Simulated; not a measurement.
# C4P8, r2SCAN: a self-consistent calculation at fixed positions

Program: an electronic-structure code (development build), plane waves with its own PAW datasets. The cell is a known structure type with other elements put in, at an estimated volume. It was generated, and needn't be a real material.

## Input

Lengths are in Å, energies in eV and positions fractional. Keys for the starting density, mixing and convergence are left out.

```yaml
crystal:
  lattice:
    - [4.858669, 0.0, 0.0]
    - [0.0, 6.182361, 0.0]
    - [0.0, 0.0, 5.346075]
  atoms:
    - { symbol: C, position: [0.0, 0.375, 0.25] }
    - { symbol: C, position: [0.5, 0.125, 0.75] }
    - { symbol: C, position: [0.0, 0.625, 0.75] }
    - { symbol: C, position: [0.5, 0.875, 0.25] }
    - { symbol: P, position: [0.245, 0.125, 0.083] }
    - { symbol: P, position: [0.255, 0.375, 0.583] }
    - { symbol: P, position: [0.745, 0.375, 0.917] }
    - { symbol: P, position: [0.755, 0.125, 0.417] }
    - { symbol: P, position: [0.755, 0.875, 0.917] }
    - { symbol: P, position: [0.745, 0.625, 0.417] }
    - { symbol: P, position: [0.255, 0.625, 0.083] }
    - { symbol: P, position: [0.245, 0.875, 0.583] }
kpoints:
  mp_grid: { grid: [4, 3, 4], shift: [0.0, 0.0, 0.0] }
magnetization:
  spin_polarized: false
scf:
  occupations: { method: tetrahedron }
  lower_state_search: "off"
hamiltonian:
  pseudopotentials: { kind: paw }
  xc: r2scan
basis:
  ecutwfc: 500
```

## Result

- Free energy: -7059.9439 eV per cell, -588.3287 eV per atom (its zero depends on the PAW datasets)
- Valence electrons: 56
- k-points at the start of the run: 18
- Spin: not polarised

Electrons near each atom are the smooth valence density's integral over a sphere (radii in Å: C 1.06, P 1.39). The spheres may overlap, only waves up to 11 Å⁻¹ are summed, and the values aren't ionic charges.

| Atom | Electrons |
|---|---|
| C 1 | 3.67 |
| C 2 | 3.67 |
| C 3 | 3.67 |
| C 4 | 3.67 |
| P 5 | 4.39 |
| P 6 | 4.39 |
| P 7 | 4.39 |
| P 8 | 4.39 |
| P 9 | 4.39 |
| P 10 | 4.39 |
| P 11 | 4.39 |
| P 12 | 4.39 |

Long-wave Fourier components of the smooth valence density, as its integral over the cell times exp(-iG·r), in electrons:

| h k l | d, Å | Re | Im |
|---|---|---|---|
| 1 1 0 | 3.820 | -7.35 | 0.00 |
| 1 -1 0 | 3.820 | -7.35 | 0.00 |
| 1 1 1 | 3.108 | -6.76 | 0.00 |
| 1 1 -1 | 3.108 | 6.76 | 0.00 |
| 1 -1 1 | 3.108 | 6.76 | 0.00 |
| 1 -1 -1 | 3.108 | -6.76 | 0.00 |
| 0 2 0 | 3.091 | 0.06 | 0.00 |
| 0 2 1 | 2.676 | 3.10 | 0.00 |
| 0 2 -1 | 2.676 | -3.10 | 0.00 |
| 0 0 2 | 2.673 | -3.00 | 0.00 |
| 2 0 0 | 2.429 | -0.07 | 0.00 |
| 1 2 1 | 2.344 | -5.43 | 0.00 |
| 1 2 -1 | 2.344 | -5.43 | 0.00 |
| 1 -2 1 | 2.344 | 5.43 | 0.00 |

This state isn't known to be the ground state.
